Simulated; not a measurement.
# Os2P4, r2SCAN: a self-consistent calculation at fixed positions

Program: an electronic-structure code (development build), plane waves with its own PAW datasets. The cell matches entry 4340965 of the Crystallography Open Database, at 1.048 times its volume per atom.

## Input

Lengths are in Å, energies in eV and positions fractional. Keys for the starting density, mixing and convergence are left out.

```yaml
crystal:
  lattice:
    - [5.164355, 0.0, 0.0]
    - [0.0, 5.96618452, 0.0]
    - [0.0, 0.0, 2.9498266]
  atoms:
    - { symbol: Os, position: [0.0, 0.0, 0.0] }
    - { symbol: Os, position: [0.5, 0.5, 0.5] }
    - { symbol: P, position: [0.1614, 0.3725, 0.0] }
    - { symbol: P, position: [0.8386, 0.6275, 0.0] }
    - { symbol: P, position: [0.6614, 0.1275, 0.5] }
    - { symbol: P, position: [0.3386, 0.8725, 0.5] }
kpoints:
  mp_grid: { grid: [4, 3, 6], shift: [0.0, 0.0, 0.5] }
magnetization:
  spin_polarized: false
scf:
  occupations: { method: gaussian, width: 0.0469 }
  lower_state_search: "off"
hamiltonian:
  pseudopotentials: { kind: paw }
  xc: r2scan
basis:
  ecutwfc: 500
```

## Result

- Free energy: -25835.5111 eV per cell, -4305.9185 eV per atom (its zero depends on the PAW datasets)
- Energy extrapolated to zero smearing: -25835.5111 eV per cell
- Valence electrons: 52
- k-points at the start of the run: 18
- Spin: not polarised

Electrons near each atom are the smooth valence density's integral over a sphere (radii in Å: Os 1.40, P 1.39). The spheres may overlap, only waves up to 11 Å⁻¹ are summed, and the values aren't ionic charges.

| Atom | Electrons |
|---|---|
| Os 1 | 15.26 |
| Os 2 | 15.26 |
| P 3 | 4.96 |
| P 4 | 4.96 |
| P 5 | 4.96 |
| P 6 | 4.96 |

Long-wave Fourier components of the smooth valence density, as its integral over the cell times exp(-iG·r), in electrons:

| h k l | d, Å | Re | Im |
|---|---|---|---|
| 1 1 0 | 3.905 | 18.7 | 0.00 |
| 1 -1 0 | 3.905 | 18.7 | 0.00 |
| 0 2 0 | 2.983 | 17.7 | 0.00 |
| 0 1 1 | 2.644 | 12.3 | 0.00 |
| 0 1 -1 | 2.644 | 12.3 | 0.00 |
| 1 2 0 | 2.583 | 3.78 | 0.00 |
| 1 -2 0 | 2.583 | -3.78 | 0.00 |
| 2 0 0 | 2.582 | 13.1 | 0.00 |
| 1 0 1 | 2.561 | 17.8 | 0.00 |
| 1 0 -1 | 2.561 | 17.8 | 0.00 |
| 2 1 0 | 2.370 | -2.25 | 0.00 |
| 2 -1 0 | 2.370 | 2.25 | 0.00 |
| 1 1 1 | 2.354 | -2.04 | 0.00 |
| 1 1 -1 | 2.354 | -2.04 | 0.00 |

This state isn't known to be the ground state.
